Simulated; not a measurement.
# NdGa2, RPBE +U: a self-consistent calculation at fixed positions

Program: an electronic-structure code (development build), plane waves with its own PAW datasets. The cell matches entry 1522483 of the Crystallography Open Database, at 0.996 times its volume per atom.

## Input

Lengths are in Å, energies in eV and positions fractional. Keys for the starting density, mixing and convergence are left out.

```yaml
crystal:
  lattice:
    - [4.26963476, 0.0, 0.0]
    - [-2.13481738, 3.69761357, 0.0]
    - [0.0, 0.0, 4.26963476]
  atoms:
    - { symbol: Nd, position: [0.0, 0.0, 0.0] }
    - { symbol: Ga, position: [0.3333, 0.6667, 0.5] }
    - { symbol: Ga, position: [0.6666, 0.3333, 0.5] }
kpoints:
  mp_grid: { grid: [5, 5, 4], shift: [0.0, 0.0, 0.0] }
magnetization:
  spin_polarized: false
scf:
  occupations: { method: fermi_dirac }
hamiltonian:
  pseudopotentials: { kind: paw }
  xc: rpbe
  hubbard:
    projectors: all-electron-ortho-atomic
    sites: [{ species: Nd, l: f, u_eff: 5.53 }]
basis:
  ecutwfc: 420
```

## Result

- Free energy: -14916.0891 eV per cell, -4972.0297 eV per atom (its zero depends on the PAW datasets)
- Energy extrapolated to zero smearing: -14916.0249 eV per cell
- Valence electrons: 40
- k-points at the start of the run: 51 (the crystal's symmetry wasn't imposed)
- Spin: not polarised

Electrons near each atom are the smooth valence density's integral over a sphere (radii in Å: Nd 1.40, Ga 1.40). The spheres may overlap, only waves up to 11 Å⁻¹ are summed, and the values aren't ionic charges.

| Atom | Electrons |
|---|---|
| Nd 1 | 11.52 |
| Ga 2 | 12.24 |
| Ga 3 | 12.24 |

Eigenvalues of the Hubbard occupation matrices (for one spin):

- Nd 1 4f: 0.00 0.00 0.00 0.01 0.01 0.74 0.98

Long-wave Fourier components of the smooth valence density, as its integral over the cell times exp(-iG·r), in electrons:

| h k l | d, Å | Re | Im |
|---|---|---|---|
| 0 0 1 | 4.270 | -12.0 | 0.00 |
| 0 1 0 | 3.698 | -1.89 | 0.00 |
| 1 0 0 | 3.698 | -1.89 | 0.00 |
| 1 -1 0 | 3.698 | -1.89 | 0.00 |
| 0 1 1 | 2.795 | 14.7 | 0.00 |
| 0 1 -1 | 2.795 | 14.7 | 0.00 |
| 1 0 1 | 2.795 | 14.7 | 0.00 |
| 1 0 -1 | 2.795 | 14.7 | 0.00 |
| 1 -1 1 | 2.795 | 14.7 | 0.00 |
| 1 -1 -1 | 2.795 | 14.7 | 0.00 |
| 1 1 0 | 2.135 | 18.3 | 0.00 |
| 1 -2 0 | 2.135 | 18.3 | 0.00 |
| 0 0 2 | 2.135 | 18.3 | 0.00 |
| 2 -1 0 | 2.135 | 18.3 | 0.01 |

This state isn't known to be the ground state.
